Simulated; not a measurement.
# Ag2Al2S4, a composed functional: a self-consistent calculation at fixed positions

Program: an electronic-structure code (development build), plane waves with its own PAW datasets. The cell is strained, with displaced atoms. It was generated, and needn't be a real material.

## Input

Lengths are in Å, energies in eV and positions fractional. Keys for the starting density, mixing and convergence are left out.

```yaml
crystal:
  lattice:
    - [0.01621, 5.679548, 0.099182]
    - [5.738754, 0.01621, 0.088084]
    - [2.798137, 2.758537, -5.068308]
  atoms:
    - { symbol: Ag, position: [3.0e-06, 0.013542, 0.990172] }
    - { symbol: Ag, position: [0.751921, 0.250677, 0.493243] }
    - { symbol: Al, position: [0.494777, 0.496356, 0.002286] }
    - { symbol: Al, position: [0.253058, 0.751034, 0.504196] }
    - { symbol: S, position: [0.376306, 0.424888, 0.741694] }
    - { symbol: S, position: [0.57512, 0.130779, 0.251476] }
    - { symbol: S, position: [0.87535, 0.818752, 0.754338] }
    - { symbol: S, position: [0.175329, 0.621125, 0.25401] }
kpoints:
  mp_grid: { grid: [4, 4, 4], shift: [0.0, 0.0, 0.5] }
magnetization:
  spin_polarized: false
scf:
  occupations: { method: fermi_dirac }
  lower_state_search: "off"
hamiltonian:
  pseudopotentials: { kind: paw }
  xc:
    exchange: { pbe: { weight: 1.0, kappa: 0.667, mu: 0.1987 } }
    correlation: pbe
basis:
  ecutwfc: 420
```

## Result

- Free energy: -19803.5453 eV per cell, -2475.4432 eV per atom (its zero depends on the PAW datasets)
- Energy extrapolated to zero smearing: -19803.5453 eV per cell
- Valence electrons: 68
- k-points at the start of the run: 32
- Spin: not polarised

Electrons near each atom are the smooth valence density's integral over a sphere (radii in Å: Ag 1.40, Al 1.40, S 1.32). The spheres may overlap, only waves up to 11 Å⁻¹ are summed, and the values aren't ionic charges.

| Atom | Electrons |
|---|---|
| Ag 1 | 18.01 |
| Ag 2 | 18.04 |
| Al 3 | 2.57 |
| Al 4 | 2.60 |
| S 5 | 5.53 |
| S 6 | 5.51 |
| S 7 | 5.48 |
| S 8 | 5.49 |

Long-wave Fourier components of the smooth valence density, as the integral over the cell of the density times exp(-iG·r), in electrons:

| h k l | d, Å | Re | Im |
|---|---|---|---|
| 0 0 1 | 5.158 | -0.29 | 0.32 |
| 0 1 0 | 5.080 | 12.2 | -14.2 |
| 1 0 0 | 5.048 | 12.8 | 12.6 |
| 0 1 1 | 4.950 | 12.0 | 12.5 |
| 1 0 1 | 4.902 | 13.4 | -11.3 |
| 1 1 1 | 4.045 | 0.01 | -1.03 |
| 1 -1 0 | 4.025 | -0.02 | 1.20 |
| 1 1 0 | 3.257 | 27.9 | 10.2 |
| 1 -1 -1 | 3.178 | 27.3 | -11.4 |
| 1 -1 1 | 3.168 | 27.3 | 13.2 |
| 1 1 2 | 3.114 | 26.9 | -9.44 |
| 0 1 -1 | 2.990 | 14.2 | 11.6 |
| 1 0 -1 | 2.987 | 12.8 | -14.0 |
| 0 1 2 | 2.910 | 14.1 | -12.3 |

This state isn't known to be the ground state.
